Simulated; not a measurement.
# Cu2La2P4, r2SCAN0: a self-consistent calculation at fixed positions

Program: an electronic-structure code (development build), plane waves with its own PAW datasets. The cell is a known structure type with other elements put in, then strained and with its atoms displaced. It was generated, and needn't be a real material.

## Input

Lengths are in Å, energies in eV and positions fractional. Keys for the starting density, mixing and convergence are left out.

```yaml
crystal:
  lattice:
    - [3.96056, -0.005434, -0.005587]
    - [-0.005434, 3.954252, -0.002535]
    - [-0.013826, -0.006272, 9.770246]
  atoms:
    - { symbol: Cu, position: [0.799499, 0.248298, 0.013765] }
    - { symbol: Cu, position: [0.243308, 0.809771, 0.994904] }
    - { symbol: La, position: [0.228465, 0.247385, 0.764313] }
    - { symbol: La, position: [0.817142, 0.767322, 0.222329] }
    - { symbol: P, position: [0.229883, 0.18568, 0.337726] }
    - { symbol: P, position: [0.642974, 0.787281, 0.698296] }
    - { symbol: P, position: [0.786215, 0.255038, 0.473086] }
    - { symbol: P, position: [0.270447, 0.746246, 0.533389] }
kpoints:
  mp_grid: { grid: [3, 3, 1], shift: [0, 0, 0] }
magnetization:
  spin_polarized: false
scf:
  occupations: { method: fermi_dirac }
hamiltonian:
  pseudopotentials: { kind: paw }
  xc: r2scan0
basis:
  ecutwfc: 500
```

## Result

The hybrid ran on the mesh above. Its free energy and density were then corrected to a 5×5×2 mesh, by adding the change that an r2SCAN run showed between the two meshes.

- Free energy: -28822.0498 eV per cell, -3602.7562 eV per atom (its zero depends on the PAW datasets)
- Valence electrons: 80
- k-points at the start of the run: 5
- Spin: not polarised

Electrons near each atom are the smooth valence density's integral over a sphere (radii in Å: Cu 1.40, La 1.40, P 1.39). The spheres may overlap, only waves up to 11 Å⁻¹ are summed, and the values aren't ionic charges.

| Atom | Electrons |
|---|---|
| Cu 1 | 18.47 |
| Cu 2 | 18.47 |
| La 3 | 8.38 |
| La 4 | 8.33 |
| P 5 | 4.81 |
| P 6 | 4.89 |
| P 7 | 4.52 |
| P 8 | 4.56 |

Long-wave Fourier components of the smooth valence density, as its integral over the cell times exp(-iG·r), in electrons:

| h k l | d, Å | Re | Im |
|---|---|---|---|
| 0 0 1 | 9.770 | 26.7 | -0.24 |
| 0 0 2 | 4.885 | 22.0 | -2.31 |
| 1 0 0 | 3.961 | 7.73 | -1.92 |
| 0 1 0 | 3.954 | 8.49 | -0.96 |
| 1 0 -1 | 3.674 | -2.70 | 4.17 |
| 0 1 -1 | 3.667 | 2.14 | 0.41 |
| 1 0 1 | 3.667 | 14.8 | -3.66 |
| 0 1 1 | 3.664 | 8.92 | -0.81 |
| 0 0 3 | 3.257 | 26.9 | -4.14 |
| 1 0 -2 | 3.081 | -2.49 | -0.52 |
| 0 1 -2 | 3.075 | 1.63 | -1.92 |
| 1 0 2 | 3.072 | 10.6 | -0.70 |
| 0 1 2 | 3.072 | 6.75 | -0.81 |
| 1 -1 0 | 2.802 | -20.0 | -0.56 |

This state isn't known to be the ground state.
